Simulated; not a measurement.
# N2Ti2Te2, a composed functional: a self-consistent calculation at fixed positions

Program: an electronic-structure code (development build), plane waves with its own PAW datasets. The cell is a known structure type with other elements put in, at an estimated volume. It was generated, and needn't be a real material.

## Input

Lengths are in Å, energies in eV and positions fractional. Keys for the starting density, mixing and convergence are left out.

```yaml
crystal:
  lattice:
    - [3.77027888, 0.0, 0.0]
    - [0.0, 3.36273255, 0.0]
    - [0.0, 0.0, 8.56707583]
  atoms:
    - { symbol: "N", position: [0.0, 0.0, 0.97] }
    - { symbol: "N", position: [0.5, 0.5, 0.03] }
    - { symbol: Ti, position: [0.0, 0.5, 0.08], spin: 1.0 }
    - { symbol: Ti, position: [0.5, 0.0, 0.92], spin: 1.0 }
    - { symbol: Te, position: [0.0, 0.0, 0.315] }
    - { symbol: Te, position: [0.5, 0.5, 0.685] }
kpoints:
  mp_grid: { grid: [3, 3, 1], shift: [0, 0, 0] }
magnetization:
  spin_polarized: true
scf:
  occupations: { method: methfessel_paxton, width: 0.0233 }
  lower_state_search: full
hamiltonian:
  pseudopotentials: { kind: paw }
  xc:
    exchange: hjs_pbesol
    correlation: pbesol
    exx: { coeff: 0.214, omega: 0.269 }
basis:
  ecutwfc: 420
```

## Result

The hybrid ran on the mesh above. Its free energy and density were then corrected to a 5×5×2 mesh, by adding the change that a PBEsol run showed between the two meshes.

- Free energy: -19570.7262 eV per cell, -3261.7877 eV per atom (its zero depends on the PAW datasets)
- Valence electrons: 66
- Spin: collinear
- Total spin moment of the cell: about 0.2 μB

Electrons near each atom are the smooth valence density's integral over a sphere (radii in Å: N 1.02, Ti 1.40, Te 1.40). The spheres may overlap, only waves up to 11 Å⁻¹ are summed, and the values aren't ionic charges. The spin moments are the program's own, from other spheres that don't overlap.

| Atom | Electrons | Spin moment, μB |
|---|---|---|
| N 1 | 5.18 | -0.01 |
| N 2 | 5.18 | -0.01 |
| Ti 3 | 12.15 | 0.04 |
| Ti 4 | 12.15 | 0.04 |
| Te 5 | 14.12 | 0.02 |
| Te 6 | 14.12 | 0.02 |

Long-wave Fourier components of the smooth valence density, as its integral over the cell times exp(-iG·r), in electrons:

| h k l | d, Å | Re | Im |
|---|---|---|---|
| 0 0 1 | 8.567 | 17.0 | 0.00 |
| 0 0 2 | 4.284 | 1.13 | 0.00 |
| 1 0 1 | 3.451 | 0.00 | -25.4 |
| 1 0 -1 | 3.451 | 0.00 | 25.4 |
| 0 1 1 | 3.130 | 0.00 | -9.38 |
| 0 1 -1 | 3.130 | 0.00 | 9.38 |
| 0 0 3 | 2.856 | 23.2 | 0.00 |
| 1 0 2 | 2.830 | 0.00 | 3.63 |
| 1 0 -2 | 2.830 | 0.00 | -3.63 |
| 0 1 2 | 2.645 | 0.00 | 25.4 |
| 0 1 -2 | 2.645 | 0.00 | -25.4 |
| 1 1 0 | 2.510 | 9.41 | 0.00 |
| 1 -1 0 | 2.510 | 9.41 | 0.00 |
| 1 1 1 | 2.408 | -10.9 | 0.00 |

This state isn't known to be the ground state.
